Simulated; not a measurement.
# Br2B2Fe8, PBE: a self-consistent calculation at fixed positions

Program: an electronic-structure code (development build), plane waves with its own PAW datasets. The cell is a known structure type with other elements put in, then strained and with its atoms displaced. It was generated, and needn't be a real material.

## Input

Lengths are in Å, energies in eV and positions fractional. Keys for the starting density, mixing and convergence are left out.

```yaml
crystal:
  lattice:
    - [5.201376, 0.031469, 0.017189]
    - [-2.573435, 4.51666, 0.012306]
    - [0.023856, 0.033494, 7.253552]
  atoms:
    - { symbol: Br, position: [0.00165, 0.992456, 0.99016] }
    - { symbol: B, position: [0.335921, 0.68736, 0.522373] }
    - { symbol: B, position: [0.660449, 0.351798, 0.509512] }
    - { symbol: Fe, position: [0.485512, 0.98353, 0.273292] }
    - { symbol: Fe, position: [0.490759, 0.484689, 0.281171] }
    - { symbol: Fe, position: [0.930622, 0.475598, 0.292334] }
    - { symbol: Fe, position: [0.987429, 0.489175, 0.727466] }
    - { symbol: Fe, position: [0.523288, 0.514727, 0.730581] }
    - { symbol: Fe, position: [0.478754, 0.992897, 0.707151] }
    - { symbol: Br, position: [0.026985, 0.012857, 0.500723] }
    - { symbol: Fe, position: [0.363615, 0.654541, 0.992885] }
    - { symbol: Fe, position: [0.683139, 0.3556, 0.997949] }
kpoints:
  mp_grid: { grid: [4, 4, 3], shift: [0.0, 0.5, 0.5] }
magnetization:
  spin_polarized: false
scf:
  occupations: { method: fermi_dirac }
  lower_state_search: "off"
hamiltonian:
  pseudopotentials: { kind: paw }
  xc: pbe
basis:
  ecutwfc: 420
```

## Result

- Free energy: -41710.0155 eV per cell, -3475.8346 eV per atom (its zero depends on the PAW datasets)
- Energy extrapolated to zero smearing: -41709.4620 eV per cell
- Valence electrons: 148
- k-points at the start of the run: 24
- Spin: not polarised

Electrons near each atom are the smooth valence density's integral over a sphere (radii in Å: Br 1.40, B 1.15, Fe 1.40). The spheres may overlap, only waves up to 11 Å⁻¹ are summed, and the values aren't ionic charges.

| Atom | Electrons |
|---|---|
| Br 1 | 5.90 |
| B 2 | 2.79 |
| B 3 | 2.91 |
| Fe 4 | 15.58 |
| Fe 5 | 15.75 |
| Fe 6 | 15.78 |
| Fe 7 | 15.77 |
| Fe 8 | 15.90 |
| Fe 9 | 15.87 |
| Br 10 | 5.92 |
| Fe 11 | 15.54 |
| Fe 12 | 15.63 |

Long-wave Fourier components of the smooth valence density, as its integral over the cell times exp(-iG·r), in electrons:

| h k l | d, Å | Re | Im |
|---|---|---|---|
| 0 0 1 | 7.253 | 7.76 | 1.96 |
| 1 0 0 | 4.535 | -35.6 | 6.36 |
| 0 1 0 | 4.532 | -35.8 | -0.43 |
| 1 -1 0 | 4.488 | -29.1 | -6.06 |
| 1 0 1 | 3.863 | -4.58 | 3.02 |
| 0 1 1 | 3.859 | -12.6 | -0.05 |
| 0 1 -1 | 3.828 | -6.22 | 2.35 |
| 1 0 -1 | 3.828 | -9.81 | 0.16 |
| 1 -1 1 | 3.818 | -3.55 | 2.38 |
| 1 -1 -1 | 3.815 | 1.20 | 3.32 |
| 0 0 2 | 3.627 | -33.6 | 2.93 |
| 1 0 2 | 2.846 | 11.9 | 0.37 |
| 0 1 2 | 2.844 | 12.5 | -5.70 |
| 1 -1 2 | 2.822 | 15.1 | 6.68 |

This state isn't known to be the ground state.
